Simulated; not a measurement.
# Au2In4S8, r2SCAN: a self-consistent calculation at fixed positions

Program: an electronic-structure code (development build), plane waves with its own PAW datasets. The cell is a known structure type with other elements put in, at an estimated volume. It was generated, and needn't be a real material.

## Input

Lengths are in Å, energies in eV and positions fractional. Keys for the starting density, mixing and convergence are left out.

```yaml
crystal:
  lattice:
    - [0.0, 5.449531, 5.449531]
    - [5.449531, 0.0, 5.449531]
    - [5.449531, 5.449531, 0.0]
  atoms:
    - { symbol: Au, position: [0.0, 0.0, 0.0] }
    - { symbol: Au, position: [0.25, 0.25, 0.25] }
    - { symbol: In, position: [0.625, 0.625, 0.625] }
    - { symbol: In, position: [0.125, 0.625, 0.625] }
    - { symbol: In, position: [0.625, 0.625, 0.125] }
    - { symbol: In, position: [0.625, 0.125, 0.625] }
    - { symbol: S, position: [0.384, 0.384, 0.384] }
    - { symbol: S, position: [0.402, 0.866, 0.866] }
    - { symbol: S, position: [0.384, 0.384, 0.848] }
    - { symbol: S, position: [0.866, 0.402, 0.866] }
    - { symbol: S, position: [0.848, 0.384, 0.384] }
    - { symbol: S, position: [0.866, 0.866, 0.866] }
    - { symbol: S, position: [0.384, 0.848, 0.384] }
    - { symbol: S, position: [0.866, 0.866, 0.402] }
kpoints:
  mp_grid: { grid: [3, 3, 3], shift: [0.0, 0.0, 0.0] }
magnetization:
  spin_polarized: false
scf:
  occupations: { method: fermi_dirac }
  lower_state_search: "off"
hamiltonian:
  pseudopotentials: { kind: paw }
  xc: r2scan
basis:
  ecutwfc: 500
```

## Result

- Free energy: -56027.3261 eV per cell, -4001.9519 eV per atom (its zero depends on the PAW datasets)
- Energy extrapolated to zero smearing: -56027.1759 eV per cell
- Valence electrons: 138
- k-points at the start of the run: 4
- Spin: not polarised

Electrons near each atom are the smooth valence density's integral over a sphere (radii in Å: Au 1.40, In 1.40, S 1.32). The spheres may overlap, only waves up to 11 Å⁻¹ are summed, and the values aren't ionic charges.

| Atom | Electrons |
|---|---|
| Au 1 | 17.74 |
| Au 2 | 17.74 |
| In 3 | 11.38 |
| In 4 | 11.38 |
| In 5 | 11.38 |
| In 6 | 11.38 |
| S 7 | 5.32 |
| S 8 | 5.32 |
| S 9 | 5.32 |
| S 10 | 5.32 |
| S 11 | 5.32 |
| S 12 | 5.32 |
| S 13 | 5.32 |
| S 14 | 5.32 |

Long-wave Fourier components of the smooth valence density, as its integral over the cell times exp(-iG·r), in electrons:

| h k l | d, Å | Re | Im |
|---|---|---|---|
| 0 1 0 | 6.293 | -1.27 | 1.27 |
| 1 0 0 | 6.293 | -1.27 | 1.27 |
| 1 1 1 | 6.293 | -1.27 | -1.27 |
| 0 0 1 | 6.293 | -1.27 | 1.27 |
| 1 1 2 | 3.853 | 28.2 | 0.00 |
| 1 2 1 | 3.853 | 28.2 | 0.00 |
| 1 -1 0 | 3.853 | 28.2 | 0.00 |
| 2 1 1 | 3.853 | 28.2 | 0.00 |
| 0 1 -1 | 3.853 | 28.2 | 0.00 |
| 1 0 -1 | 3.853 | 28.2 | 0.00 |
| 0 2 1 | 3.286 | 23.5 | 23.5 |
| 1 2 2 | 3.286 | 23.5 | -23.5 |
| 2 0 1 | 3.286 | 23.5 | 23.5 |
| 2 1 2 | 3.286 | 23.5 | -23.5 |

This state isn't known to be the ground state.
